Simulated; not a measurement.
# Ge3Au3Co3, LDA: a self-consistent calculation at fixed positions

Program: an electronic-structure code (development build), plane waves with its own PAW datasets. The cell is a known structure type with other elements put in, at an estimated volume. It was generated, and needn't be a real material.

## Input

Lengths are in Å, energies in eV and positions fractional. Keys for the starting density, mixing and convergence are left out.

```yaml
crystal:
  lattice:
    - [3.209504, 5.559023, 0.0]
    - [-3.209504, 5.559023, 0.0]
    - [0.0, 0.0, 3.790553]
  atoms:
    - { symbol: Ge, position: [0.0, 0.0, 0.0] }
    - { symbol: Au, position: [0.24925, 0.75075, 0.5] }
    - { symbol: Au, position: [0.75075, 0.0, 0.5] }
    - { symbol: Au, position: [0.0, 0.24925, 0.5] }
    - { symbol: Co, position: [0.58268, 0.41732, 0.0] }
    - { symbol: Co, position: [0.41732, 0.0, 0.0] }
    - { symbol: Co, position: [0.0, 0.58268, 0.0] }
    - { symbol: Ge, position: [0.3333, 0.3334, 0.5] }
    - { symbol: Ge, position: [0.6667, 0.6666, 0.5] }
kpoints:
  mp_grid: { grid: [3, 3, 5], shift: [0.0, 0.0, 0.0] }
magnetization:
  spin_polarized: false
scf:
  occupations: { method: tetrahedron }
  lower_state_search: "off"
hamiltonian:
  pseudopotentials: { kind: paw }
  xc: lda
basis:
  ecutwfc: 420
```

## Result

- Free energy: -66426.9918 eV per cell, -7380.7769 eV per atom (its zero depends on the PAW datasets)
- Valence electrons: 150
- k-points at the start of the run: 12
- Spin: not polarised

Electrons near each atom are the smooth valence density's integral over a sphere (radii in Å: Ge 1.40, Au 1.40, Co 1.39). The spheres may overlap, only waves up to 11 Å⁻¹ are summed, and the values aren't ionic charges.

| Atom | Electrons |
|---|---|
| Ge 1 | 13.63 |
| Au 2 | 18.17 |
| Au 3 | 18.17 |
| Au 4 | 18.17 |
| Co 5 | 16.39 |
| Co 6 | 16.39 |
| Co 7 | 16.39 |
| Ge 8 | 13.29 |
| Ge 9 | 13.29 |

Long-wave Fourier components of the smooth valence density, as its integral over the cell times exp(-iG·r), in electrons:

| h k l | d, Å | Re | Im |
|---|---|---|---|
| 0 1 0 | 5.559 | 5.04 | 0.00 |
| 1 0 0 | 5.559 | 5.05 | 0.00 |
| 1 1 0 | 5.559 | 5.05 | 0.00 |
| 0 0 1 | 3.791 | -10.4 | 0.00 |
| 1 2 0 | 3.209 | 1.77 | 0.42 |
| 1 -1 0 | 3.209 | 1.77 | 0.42 |
| 2 1 0 | 3.209 | 1.77 | -0.42 |
| 0 1 1 | 3.132 | -1.93 | 0.00 |
| 0 1 -1 | 3.132 | -1.93 | 0.00 |
| 1 0 1 | 3.132 | -1.94 | 0.00 |
| 1 0 -1 | 3.132 | -1.94 | 0.00 |
| 1 1 1 | 3.132 | -1.94 | 0.00 |
| 1 1 -1 | 3.132 | -1.94 | 0.00 |
| 0 2 0 | 2.780 | 13.5 | 0.00 |

This state isn't known to be the ground state.
